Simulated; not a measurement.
# AlH, a composed functional: a self-consistent calculation at fixed positions

Program: an electronic-structure code (development build), plane waves with its own PAW datasets. The system is an isolated atom, molecule or cluster in a periodic box.

## Input

Lengths are in Å, energies in eV and positions fractional. Keys for the starting density, mixing and convergence are left out.

```yaml
crystal:
  lattice:
    - [10.956331, 0.0, 0.0]
    - [0.0, 11.511178, 0.0]
    - [0.0, 0.0, 12.435076]
  atoms:
    - { symbol: Al, position: [0.492249822, 0.477666372, 0.551060552], spin: 2.0 }
    - { symbol: H, position: [0.507750178, 0.522333628, 0.448939448] }
kpoints:
  mp_grid: { grid: [1, 1, 1], shift: [0.0, 0.0, 0.0] }
magnetization:
  spin_polarized: true
scf:
  occupations: { method: fermi_dirac }
hamiltonian:
  pseudopotentials: { kind: paw }
  xc:
    exchange: { pbe: { weight: 1.0, kappa: 1.239, mu: 0.2649 } }
    correlation: { pbe: { weight: 1.0, beta: 0.0364 } }
basis:
  ecutwfc: 420
```

## Result

- Free energy: -563.8777 eV per cell, -281.9388 eV per atom (its zero depends on the PAW datasets)
- Energy extrapolated to zero smearing: -563.8776 eV per cell
- Valence electrons: 4
- k-points at the start of the run: 1
- Spin: collinear, with every site's spin moment under 0.01 μB

Electrons near each atom are the smooth valence density's integral over a sphere (radii in Å: Al 1.40, H 0.66). The spheres may overlap, only waves up to 11 Å⁻¹ are summed, and the values aren't ionic charges.

| Atom | Electrons |
|---|---|
| Al 1 | 2.03 |
| H 2 | 0.82 |

Long-wave Fourier components of the smooth valence density, as its integral over the cell times exp(-iG·r), in electrons:

| h k l | d, Å | Re | Im |
|---|---|---|---|
| 0 0 1 | 12.435 | -3.39 | 0.59 |
| 0 1 0 | 11.511 | -3.62 | -0.26 |
| 1 0 0 | 10.956 | -3.65 | -0.09 |
| 0 1 1 | 8.447 | 3.35 | -0.28 |
| 0 1 -1 | 8.447 | 2.83 | 0.67 |
| 1 0 1 | 8.221 | 3.20 | -0.41 |
| 1 0 -1 | 8.221 | 3.02 | 0.54 |
| 1 1 0 | 7.936 | 3.28 | 0.29 |
| 1 -1 0 | 7.936 | 3.35 | -0.14 |
| 1 1 1 | 6.690 | -3.12 | 0.17 |
| 1 1 -1 | 6.690 | -2.49 | -0.58 |
| 1 -1 1 | 6.690 | -2.72 | 0.49 |
| 1 -1 -1 | 6.690 | -3.03 | -0.29 |
| 0 0 2 | 6.218 | 2.06 | -0.60 |

This state isn't known to be the ground state.
